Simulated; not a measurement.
# AgCd2Ce, PBE: a self-consistent calculation at fixed positions

Program: an electronic-structure code (development build), plane waves with its own PAW datasets. The cell is disordered. It was generated, and needn't be a real material.

## Input

Lengths are in Å, energies in eV and positions fractional. Keys for the starting density, mixing and convergence are left out.

```yaml
crystal:
  lattice:
    - [4.651116, 0.234766, 0.572049]
    - [0.014226, 4.002538, 0.323149]
    - [-0.22738, 0.312624, 4.040311]
  atoms:
    - { symbol: Ag, position: [0.503394, 0.676417, 0.131672] }
    - { symbol: Cd, position: [0.964525, 0.999015, 0.177227] }
    - { symbol: Cd, position: [0.837775, 0.564614, 0.660074] }
    - { symbol: Ce, position: [0.348937, 0.16678, 0.621907] }
kpoints:
  mp_grid: { grid: [4, 5, 5], shift: [0.0, 0.5, 0.5] }
magnetization:
  spin_polarized: false
scf:
  occupations: { method: fermi_dirac }
  lower_state_search: "off"
hamiltonian:
  pseudopotentials: { kind: paw }
  xc: pbe
basis:
  ecutwfc: 420
```

## Result

- Free energy: -30672.1367 eV per cell, -7668.0342 eV per atom (its zero depends on the PAW datasets)
- Energy extrapolated to zero smearing: -30672.0374 eV per cell
- Valence electrons: 71
- k-points at the start of the run: 51
- Spin: not polarised

Electrons near each atom are the smooth valence density's integral over a sphere (radii in Å: Ag 1.40, Cd 1.40, Ce 1.40). The spheres may overlap, only waves up to 11 Å⁻¹ are summed, and the values aren't ionic charges.

| Atom | Electrons |
|---|---|
| Ag 1 | 18.51 |
| Cd 2 | 19.16 |
| Cd 3 | 19.23 |
| Ce 4 | 9.65 |

Long-wave Fourier components of the smooth valence density, as its integral over the cell times exp(-iG·r), in electrons:

| h k l | d, Å | Re | Im |
|---|---|---|---|
| 1 0 0 | 4.674 | 4.67 | 11.9 |
| 0 0 1 | 4.001 | 3.72 | -7.08 |
| 0 1 0 | 3.960 | -1.98 | 13.7 |
| 1 0 1 | 3.135 | -8.93 | -0.35 |
| 1 1 0 | 3.104 | 2.89 | -16.1 |
| 0 1 1 | 3.058 | 13.9 | -9.17 |
| 1 0 -1 | 2.952 | -0.31 | -3.62 |
| 1 -1 0 | 2.946 | 18.6 | -3.26 |
| 1 1 1 | 2.668 | 17.2 | -27.6 |
| 0 1 -1 | 2.621 | 1.09 | 21.9 |
| 1 -1 -1 | 2.462 | -12.3 | 29.7 |
| 2 0 0 | 2.337 | 14.1 | 16.5 |
| 1 -1 1 | 2.291 | 26.7 | 0.87 |
| 1 1 -1 | 2.282 | 13.2 | 19.6 |

This state isn't known to be the ground state.
